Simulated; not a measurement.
# Se2Mn2Eu, r2SCAN: a self-consistent calculation at fixed positions

Program: an electronic-structure code (development build), plane waves with its own PAW datasets. The cell is a known structure type with other elements put in, at an estimated volume. It was generated, and needn't be a real material.

## Input

Lengths are in Å, energies in eV and positions fractional. Keys for the starting density, mixing and convergence are left out.

```yaml
crystal:
  lattice:
    - [4.509872, 0.0, 0.0]
    - [-2.254936, 3.905668, 0.0]
    - [0.0, 0.0, 7.559217]
  atoms:
    - { symbol: Se, position: [0.3333, 0.6667, 0.26] }
    - { symbol: Se, position: [0.6667, 0.3333, 0.74] }
    - { symbol: Mn, position: [0.3333, 0.6667, 0.62] }
    - { symbol: Mn, position: [0.6667, 0.3333, 0.38] }
    - { symbol: Eu, position: [0.0, 0.0, 0.0] }
kpoints:
  mp_grid: { grid: [5, 5, 3], shift: [0.0, 0.0, 0.0] }
magnetization:
  spin_polarized: false
scf:
  occupations: { method: fermi_dirac }
  lower_state_search: standard
hamiltonian:
  pseudopotentials: { kind: paw }
  xc: r2scan
basis:
  ecutwfc: 500
```

## Result

- Free energy: -27534.8540 eV per cell, -5506.9708 eV per atom (its zero depends on the PAW datasets)
- Energy extrapolated to zero smearing: -27534.6451 eV per cell
- Valence electrons: 79
- k-points at the start of the run: 24
- Spin: not polarised

Electrons near each atom are the smooth valence density's integral over a sphere (radii in Å: Se 1.40, Mn 1.40, Eu 1.40). The spheres may overlap, only waves up to 11 Å⁻¹ are summed, and the values aren't ionic charges.

| Atom | Electrons |
|---|---|
| Se 1 | 15.00 |
| Se 2 | 15.00 |
| Mn 3 | 13.97 |
| Mn 4 | 13.97 |
| Eu 5 | 14.64 |

Long-wave Fourier components of the smooth valence density, as its integral over the cell times exp(-iG·r), in electrons:

| h k l | d, Å | Re | Im |
|---|---|---|---|
| 0 0 1 | 7.559 | -7.22 | 0.00 |
| 1 0 0 | 3.906 | -12.8 | 0.00 |
| 0 1 0 | 3.906 | -12.8 | 0.00 |
| 1 -1 0 | 3.906 | -12.8 | 0.00 |
| 0 0 2 | 3.780 | -11.7 | 0.00 |
| 1 0 1 | 3.470 | 12.6 | 0.00 |
| 1 0 -1 | 3.470 | 26.8 | 0.00 |
| 0 1 1 | 3.470 | 26.8 | 0.00 |
| 0 1 -1 | 3.470 | 12.6 | 0.00 |
| 1 -1 1 | 3.470 | 26.8 | 0.00 |
| 1 -1 -1 | 3.470 | 12.6 | 0.00 |
| 0 1 2 | 2.716 | 32.9 | 0.00 |
| 0 1 -2 | 2.716 | 3.65 | 0.00 |
| 1 0 2 | 2.716 | 3.65 | 0.00 |

This state isn't known to be the ground state.
